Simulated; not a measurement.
# Cr4S8Pb2, a composed functional: a self-consistent calculation at fixed positions

Program: an electronic-structure code (development build), plane waves with its own PAW datasets. The cell is a known structure type with other elements put in, at an estimated volume. It was generated, and needn't be a real material.

## Input

Lengths are in Å, energies in eV and positions fractional. Keys for the starting density, mixing and convergence are left out.

```yaml
crystal:
  lattice:
    - [0.0, 5.215086, 5.215086]
    - [5.215086, 0.0, 5.215086]
    - [5.215086, 5.215086, 0.0]
  atoms:
    - { symbol: Cr, position: [0.625, 0.625, 0.625] }
    - { symbol: Cr, position: [0.125, 0.625, 0.625] }
    - { symbol: Cr, position: [0.625, 0.625, 0.125] }
    - { symbol: Cr, position: [0.625, 0.125, 0.625] }
    - { symbol: S, position: [0.3893, 0.3893, 0.3893] }
    - { symbol: S, position: [0.4179, 0.8607, 0.8607] }
    - { symbol: S, position: [0.3893, 0.3893, 0.8321] }
    - { symbol: S, position: [0.8607, 0.4179, 0.8607] }
    - { symbol: S, position: [0.8321, 0.3893, 0.3893] }
    - { symbol: S, position: [0.8607, 0.8607, 0.8607] }
    - { symbol: S, position: [0.3893, 0.8321, 0.3893] }
    - { symbol: S, position: [0.8607, 0.8607, 0.4179] }
    - { symbol: Pb, position: [0.0, 0.0, 0.0] }
    - { symbol: Pb, position: [0.25, 0.25, 0.25] }
kpoints:
  mp_grid: { grid: [3, 3, 3], shift: [0.0, 0.0, 0.0] }
magnetization:
  spin_polarized: false
scf:
  occupations: { method: fermi_dirac, width: 0.0862 }
  lower_state_search: "off"
hamiltonian:
  pseudopotentials: { kind: paw }
  xc: { exchange: r2scan, correlation: pbesol }
basis:
  ecutwfc: 500
```

## Result

- Free energy: -44688.2756 eV per cell, -3192.0197 eV per atom (its zero depends on the PAW datasets)
- Energy extrapolated to zero smearing: -44687.9952 eV per cell
- Valence electrons: 132
- k-points at the start of the run: 4
- Spin: not polarised

Electrons near each atom are the smooth valence density's integral over a sphere (radii in Å: Cr 1.40, S 1.32, Pb 1.40). The spheres may overlap, only waves up to 11 Å⁻¹ are summed, and the values aren't ionic charges.

| Atom | Electrons |
|---|---|
| Cr 1 | 13.21 |
| Cr 2 | 13.21 |
| Cr 3 | 13.21 |
| Cr 4 | 13.21 |
| S 5 | 5.45 |
| S 6 | 5.45 |
| S 7 | 5.45 |
| S 8 | 5.45 |
| S 9 | 5.45 |
| S 10 | 5.45 |
| S 11 | 5.45 |
| S 12 | 5.45 |
| Pb 13 | 12.13 |
| Pb 14 | 12.13 |

Long-wave Fourier components of the smooth valence density, as its integral over the cell times exp(-iG·r), in electrons:

| h k l | d, Å | Re | Im |
|---|---|---|---|
| 0 0 1 | 6.022 | -9.74 | 9.74 |
| 0 1 0 | 6.022 | -9.74 | 9.74 |
| 1 0 0 | 6.022 | -9.74 | 9.74 |
| 1 1 1 | 6.022 | -9.74 | -9.74 |
| 0 1 -1 | 3.688 | 18.6 | 0.00 |
| 1 0 -1 | 3.688 | 18.6 | 0.00 |
| 1 1 2 | 3.688 | 18.6 | 0.00 |
| 1 2 1 | 3.688 | 18.6 | 0.00 |
| 1 -1 0 | 3.688 | 18.6 | 0.00 |
| 2 1 1 | 3.688 | 18.6 | 0.00 |
| 0 1 2 | 3.145 | 20.7 | 20.7 |
| 0 2 1 | 3.145 | 20.7 | 20.7 |
| 1 0 2 | 3.145 | 20.7 | 20.7 |
| 1 1 -1 | 3.145 | 20.7 | -20.7 |

This state isn't known to be the ground state.
